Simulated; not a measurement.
# Mn2, PBEsol: a self-consistent calculation at fixed positions

Program: an electronic-structure code (development build), plane waves with its own PAW datasets. The cell is a known structure type with other elements put in, at an estimated volume. It was generated, and needn't be a real material.

## Input

Lengths are in Å, energies in eV and positions fractional. Keys for the starting density, mixing and convergence are left out.

```yaml
crystal:
  lattice:
    - [2.73705782, 0.0, 0.0]
    - [0.0, 2.73705782, 0.0]
    - [0.0, 0.0, 3.8707843]
  atoms:
    - { symbol: Mn, position: [0.0, 0.0, 0.0], spin: 2.5, spin_axis: [0.07142, 0.86993, 0.48797] }
    - { symbol: Mn, position: [0.5, 0.5, 0.5], spin: 2.5, spin_axis: [0.82041, -0.54484, -0.17341] }
kpoints:
  mp_grid: { grid: [7, 7, 5], shift: [0.0, 0.0, 0.5] }
magnetization:
  noncollinear: true
  spin_orbit: false
scf:
  occupations: { method: fermi_dirac }
hamiltonian:
  pseudopotentials: { kind: paw }
  xc: pbesol
basis:
  ecutwfc: 420
```

## Result

The moments were held by a constraint that the input above leaves out: spin_locking {"lock_directions": true}.

- Free energy: -7736.5539 eV per cell, -3868.2769 eV per atom (its zero depends on the PAW datasets)
- Energy extrapolated to zero smearing: -7736.5068 eV per cell
- Valence electrons: 30
- k-points at the start of the run: 30
- Spin: spinor wavefunctions
- Total spin moment of the cell: about (2.7, 1.0, 0.9) μB

Electrons near each atom are the smooth valence density's integral over a sphere (radii in Å: Mn 1.40). The spheres may overlap, only waves up to 11 Å⁻¹ are summed, and the values aren't ionic charges. The spin moments are the program's own, under a smooth weight round each atom that overlaps its neighbours', so an atom can show some of a neighbour's spin and they needn't add up to the total.

| Atom | Electrons | Spin moment (x, y, z), μB |
|---|---|---|
| Mn 1 | 14.38 | 0.23, 2.38, 1.34 |
| Mn 2 | 14.38 | 2.27, -1.47, -0.46 |

Long-wave Fourier components of the smooth valence density, as its integral over the cell times exp(-iG·r), in electrons:

| h k l | d, Å | Re | Im |
|---|---|---|---|
| 0 1 1 | 2.235 | 16.5 | 0.00 |
| 0 1 -1 | 2.235 | 16.5 | 0.00 |
| 1 0 1 | 2.235 | 16.5 | 0.00 |
| 1 0 -1 | 2.235 | 16.5 | 0.00 |
| 0 0 2 | 1.935 | 14.4 | 0.00 |
| 1 1 0 | 1.935 | 14.4 | 0.00 |
| 1 -1 0 | 1.935 | 14.4 | 0.00 |
| 1 1 2 | 1.369 | 8.99 | 0.00 |
| 1 1 -2 | 1.369 | 8.99 | 0.00 |
| 1 -1 2 | 1.369 | 8.99 | 0.00 |
| 1 -1 -2 | 1.369 | 8.99 | 0.00 |
| 0 2 0 | 1.369 | 8.93 | 0.00 |
| 2 0 0 | 1.369 | 8.93 | 0.00 |
| 0 1 3 | 1.167 | 6.36 | 0.00 |
